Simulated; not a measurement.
# Br4C2, a composed functional: a self-consistent calculation at fixed positions

Program: an electronic-structure code (development build), plane waves with its own PAW datasets. The cell is a known structure type with other elements put in, at an estimated volume. It was generated, and needn't be a real material.

## Input

Lengths are in Å, energies in eV and positions fractional. Keys for the starting density, mixing and convergence are left out.

```yaml
crystal:
  lattice:
    - [6.16805, 0.0, 0.0]
    - [0.0, 6.436919, 0.0]
    - [0.0, 0.0, 4.06769]
  atoms:
    - { symbol: Br, position: [0.275, 0.325, 0.0] }
    - { symbol: Br, position: [0.725, 0.675, 0.0] }
    - { symbol: Br, position: [0.775, 0.175, 0.5] }
    - { symbol: Br, position: [0.225, 0.825, 0.5] }
    - { symbol: C, position: [0.0, 0.0, 0.0] }
    - { symbol: C, position: [0.5, 0.5, 0.5] }
kpoints:
  mp_grid: { grid: [3, 3, 5], shift: [0.0, 0.5, 0.0] }
magnetization:
  spin_polarized: false
scf:
  occupations: { method: fermi_dirac, width: 0.0649 }
  lower_state_search: "off"
hamiltonian:
  pseudopotentials: { kind: paw }
  xc: { exchange: r2scan, correlation: pbesol }
basis:
  ecutwfc: 500
```

## Result

- Free energy: -11690.0431 eV per cell, -1948.3405 eV per atom (its zero depends on the PAW datasets)
- Energy extrapolated to zero smearing: -11690.0430 eV per cell
- Valence electrons: 36
- k-points at the start of the run: 12
- Spin: not polarised

Electrons near each atom are the smooth valence density's integral over a sphere (radii in Å: Br 1.40, C 1.06). The spheres may overlap, only waves up to 11 Å⁻¹ are summed, and the values aren't ionic charges.

| Atom | Electrons |
|---|---|
| Br 1 | 5.87 |
| Br 2 | 5.87 |
| Br 3 | 5.87 |
| Br 4 | 5.87 |
| C 5 | 2.80 |
| C 6 | 2.80 |

Long-wave Fourier components of the smooth valence density, as its integral over the cell times exp(-iG·r), in electrons:

| h k l | d, Å | Re | Im |
|---|---|---|---|
| 1 1 0 | 4.454 | 6.81 | 0.00 |
| 1 -1 0 | 4.454 | 6.81 | 0.00 |
| 0 1 1 | 3.439 | -1.73 | 0.00 |
| 0 1 -1 | 3.439 | -1.73 | 0.00 |
| 1 0 1 | 3.396 | 2.42 | 0.00 |
| 1 0 -1 | 3.396 | 2.42 | 0.00 |
| 0 2 0 | 3.219 | -3.02 | 0.00 |
| 2 0 0 | 3.084 | -6.95 | 0.00 |
| 1 1 1 | 3.003 | -9.90 | 0.00 |
| 1 1 -1 | 3.003 | -9.90 | 0.00 |
| 1 -1 1 | 3.003 | 9.90 | 0.00 |
| 1 -1 -1 | 3.003 | 9.90 | 0.00 |
| 1 2 0 | 2.853 | 8.09 | 0.00 |
| 1 -2 0 | 2.853 | -8.09 | 0.00 |

This state isn't known to be the ground state.
